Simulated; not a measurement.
# H2Cl, PBE: a self-consistent calculation at fixed positions

Program: an electronic-structure code (development build), plane waves with its own PAW datasets. The cell is a known structure type with other elements put in, at an estimated volume. It was generated, and needn't be a real material.

## Input

Lengths are in Å, energies in eV and positions fractional. Keys for the starting density, mixing and convergence are left out.

```yaml
crystal:
  lattice:
    - [0.0, 2.954991, 2.954991]
    - [2.954991, 0.0, 2.954991]
    - [2.954991, 2.954991, 0.0]
  atoms:
    - { symbol: H, position: [0.25, 0.25, 0.25] }
    - { symbol: H, position: [0.75, 0.75, 0.75] }
    - { symbol: Cl, position: [0.0, 0.0, 0.0] }
kpoints:
  mp_grid: { grid: [5, 5, 5], shift: [0.0, 0.0, 0.0] }
magnetization:
  spin_polarized: false
scf:
  occupations: { method: fermi_dirac }
  lower_state_search: "off"
hamiltonian:
  pseudopotentials: { kind: paw }
  xc: pbe
basis:
  ecutwfc: 420
```

## Result

- Free energy: -1107.0800 eV per cell, -369.0267 eV per atom (its zero depends on the PAW datasets)
- Energy extrapolated to zero smearing: -1107.0385 eV per cell
- Valence electrons: 9
- k-points at the start of the run: 10
- Spin: not polarised

Electrons near each atom are the smooth valence density's integral over a sphere (radii in Å: H 0.66, Cl 1.28). The spheres may overlap, only waves up to 11 Å⁻¹ are summed, and the values aren't ionic charges.

| Atom | Electrons |
|---|---|
| H 1 | 0.38 |
| H 2 | 0.38 |
| Cl 3 | 5.91 |

Long-wave Fourier components of the smooth valence density, as its integral over the cell times exp(-iG·r), in electrons:

| h k l | d, Å | Re | Im |
|---|---|---|---|
| 0 1 0 | 3.412 | 4.01 | 0.00 |
| 1 0 0 | 3.412 | 4.01 | 0.00 |
| 1 1 1 | 3.412 | 4.01 | 0.00 |
| 0 0 1 | 3.412 | 4.01 | 0.00 |
| 0 1 1 | 2.955 | 2.33 | 0.00 |
| 1 0 1 | 2.955 | 2.33 | 0.00 |
| 1 1 0 | 2.955 | 2.33 | 0.00 |
| 0 1 -1 | 2.090 | 2.16 | 0.00 |
| 1 0 -1 | 2.090 | 2.16 | 0.00 |
| 1 1 2 | 2.090 | 2.16 | 0.00 |
| 1 2 1 | 2.090 | 2.16 | 0.00 |
| 1 -1 0 | 2.090 | 2.16 | 0.00 |
| 2 1 1 | 2.090 | 2.16 | 0.00 |
| 0 2 1 | 1.782 | 0.84 | 0.00 |

This state isn't known to be the ground state.
